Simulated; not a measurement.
# B2Na2P4K4, a composed functional: a self-consistent calculation at fixed positions

Program: an electronic-structure code (development build), plane waves with its own PAW datasets. The cell is a known structure type with other elements put in, at an estimated volume, with no exact symmetry. It was generated, and needn't be a real material.

## Input

Lengths are in Å, energies in eV and positions fractional. Keys for the starting density, mixing and convergence are left out.

```yaml
crystal:
  lattice:
    - [-0.04047875, 5.11188512, -0.03631104]
    - [6.32817055, -2.60675758, -0.00016804]
    - [-0.05402835, 2.63172966, -10.47391361]
  atoms:
    - { symbol: B, position: [0.504097, 0.999611, 0.998117] }
    - { symbol: Na, position: [0.298915, 0.458266, 0.86357] }
    - { symbol: Na, position: [0.707772, 0.540096, 0.130674] }
    - { symbol: P, position: [0.450944, 0.301688, 0.376285] }
    - { symbol: P, position: [0.529291, 0.689985, 0.628966] }
    - { symbol: K, position: [0.02705, 0.847721, 0.814226] }
    - { symbol: K, position: [0.975552, 0.157501, 0.179038] }
    - { symbol: B, position: [0.486987, 0.49426, 0.500739] }
    - { symbol: P, position: [0.341557, 0.757827, 0.097151] }
    - { symbol: P, position: [0.658745, 0.241364, 0.9121] }
    - { symbol: K, position: [0.181136, 0.766065, 0.407506] }
    - { symbol: K, position: [0.844125, 0.243205, 0.589272] }
kpoints:
  mp_grid: { grid: [4, 3, 2], shift: [0.0, 0.0, 0.0] }
magnetization:
  spin_polarized: false
scf:
  occupations: { method: fermi_dirac }
  lower_state_search: "off"
hamiltonian:
  pseudopotentials: { kind: paw }
  xc: { exchange: r2scan, correlation: pbesol }
basis:
  ecutwfc: 500
```

## Result

- Free energy: -12532.2837 eV per cell, -1044.3570 eV per atom (its zero depends on the PAW datasets)
- Energy extrapolated to zero smearing: -12532.2837 eV per cell
- Valence electrons: 80
- k-points at the start of the run: 14
- Spin: not polarised

Electrons near each atom are the smooth valence density's integral over a sphere (radii in Å: B 1.15, Na 1.40, P 1.39, K 1.40). The spheres may overlap, only waves up to 11 Å⁻¹ are summed, and the values aren't ionic charges.

| Atom | Electrons |
|---|---|
| B 1 | 2.94 |
| Na 2 | 8.26 |
| Na 3 | 8.26 |
| P 4 | 4.71 |
| P 5 | 4.67 |
| K 6 | 7.82 |
| K 7 | 7.82 |
| B 8 | 2.98 |
| P 9 | 4.64 |
| P 10 | 4.74 |
| K 11 | 7.83 |
| K 12 | 7.84 |

Long-wave Fourier components of the smooth valence density, as its integral over the cell times exp(-iG·r), in electrons:

| h k l | d, Å | Re | Im |
|---|---|---|---|
| 0 0 1 | 10.455 | 5.55 | 0.13 |
| 0 1 0 | 6.307 | -8.69 | -0.39 |
| 0 1 -1 | 5.401 | 0.19 | 0.25 |
| 0 1 1 | 5.400 | -1.94 | -0.39 |
| 0 0 2 | 5.228 | 2.42 | -0.51 |
| 1 -1 1 | 4.658 | 0.06 | 0.13 |
| 1 -1 0 | 4.631 | 0.19 | 0.73 |
| 1 0 1 | 4.609 | 0.70 | 1.43 |
| 1 0 0 | 4.583 | 0.71 | -1.08 |
| 0 1 -2 | 4.025 | 1.47 | -1.50 |
| 0 1 2 | 4.024 | -6.59 | -0.37 |
| 1 -1 2 | 3.958 | -0.87 | 0.12 |
| 1 0 2 | 3.927 | 12.3 | -0.48 |
| 1 -1 -1 | 3.908 | 10.4 | -1.35 |

This state isn't known to be the ground state.
